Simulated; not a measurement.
# CrF6K2Na, PBE: a self-consistent calculation at fixed positions

Program: an electronic-structure code (development build), plane waves with its own PAW datasets. The cell matches entry 1518171 of the Crystallography Open Database, at 0.981 times its volume per atom.

## Input

Lengths are in Å, energies in eV and positions fractional. Keys for the starting density, mixing and convergence are left out.

```yaml
crystal:
  lattice:
    - [0.0, 4.11132, 4.11132]
    - [4.11132, 0.0, 4.11132]
    - [4.11132, 4.11132, 0.0]
  atoms:
    - { symbol: Cr, position: [0.0, 0.0, 0.0] }
    - { symbol: F, position: [0.7707, 0.2293, 0.2293] }
    - { symbol: F, position: [0.2293, 0.7707, 0.2293] }
    - { symbol: F, position: [0.2293, 0.7707, 0.7707] }
    - { symbol: F, position: [0.7707, 0.2293, 0.7707] }
    - { symbol: F, position: [0.2293, 0.2293, 0.7707] }
    - { symbol: F, position: [0.7707, 0.7707, 0.2293] }
    - { symbol: K, position: [0.25, 0.25, 0.25] }
    - { symbol: K, position: [0.75, 0.75, 0.75] }
    - { symbol: Na, position: [0.5, 0.5, 0.5] }
kpoints:
  mp_grid: { grid: [4, 4, 4], shift: [0.0, 0.0, 0.0] }
magnetization:
  spin_polarized: false
scf:
  occupations: { method: fermi_dirac }
  lower_state_search: "off"
hamiltonian:
  pseudopotentials: { kind: paw }
  xc: pbe
basis:
  ecutwfc: 420
```

## Result

- Free energy: -12799.6269 eV per cell, -1279.9627 eV per atom (its zero depends on the PAW datasets)
- Energy extrapolated to zero smearing: -12799.4238 eV per cell
- Valence electrons: 83
- k-points at the start of the run: 8
- Spin: not polarised

Electrons near each atom are the smooth valence density's integral over a sphere (radii in Å: Cr 1.40, F 0.96, K 1.40, Na 1.40). The spheres may overlap, only waves up to 11 Å⁻¹ are summed, and the values aren't ionic charges.

| Atom | Electrons |
|---|---|
| Cr 1 | 14.70 |
| F 2 | 6.74 |
| F 3 | 6.74 |
| F 4 | 6.74 |
| F 5 | 6.74 |
| F 6 | 6.74 |
| F 7 | 6.74 |
| K 8 | 7.82 |
| K 9 | 7.82 |
| Na 10 | 8.55 |

Long-wave Fourier components of the smooth valence density, as its integral over the cell times exp(-iG·r), in electrons:

| h k l | d, Å | Re | Im |
|---|---|---|---|
| 0 0 1 | 4.747 | 8.76 | 0.00 |
| 0 1 0 | 4.747 | 8.76 | 0.00 |
| 1 0 0 | 4.747 | 8.76 | 0.00 |
| 1 1 1 | 4.747 | 8.76 | 0.00 |
| 0 1 1 | 4.111 | 18.5 | 0.00 |
| 1 0 1 | 4.111 | 18.5 | 0.00 |
| 1 1 0 | 4.111 | 18.5 | 0.00 |
| 0 1 -1 | 2.907 | 15.3 | 0.00 |
| 1 0 -1 | 2.907 | 15.3 | 0.00 |
| 1 1 2 | 2.907 | 15.3 | 0.00 |
| 1 2 1 | 2.907 | 15.3 | 0.00 |
| 1 -1 0 | 2.907 | 15.3 | 0.00 |
| 2 1 1 | 2.907 | 15.3 | 0.00 |
| 0 1 2 | 2.479 | 0.80 | 0.00 |

This state isn't known to be the ground state.
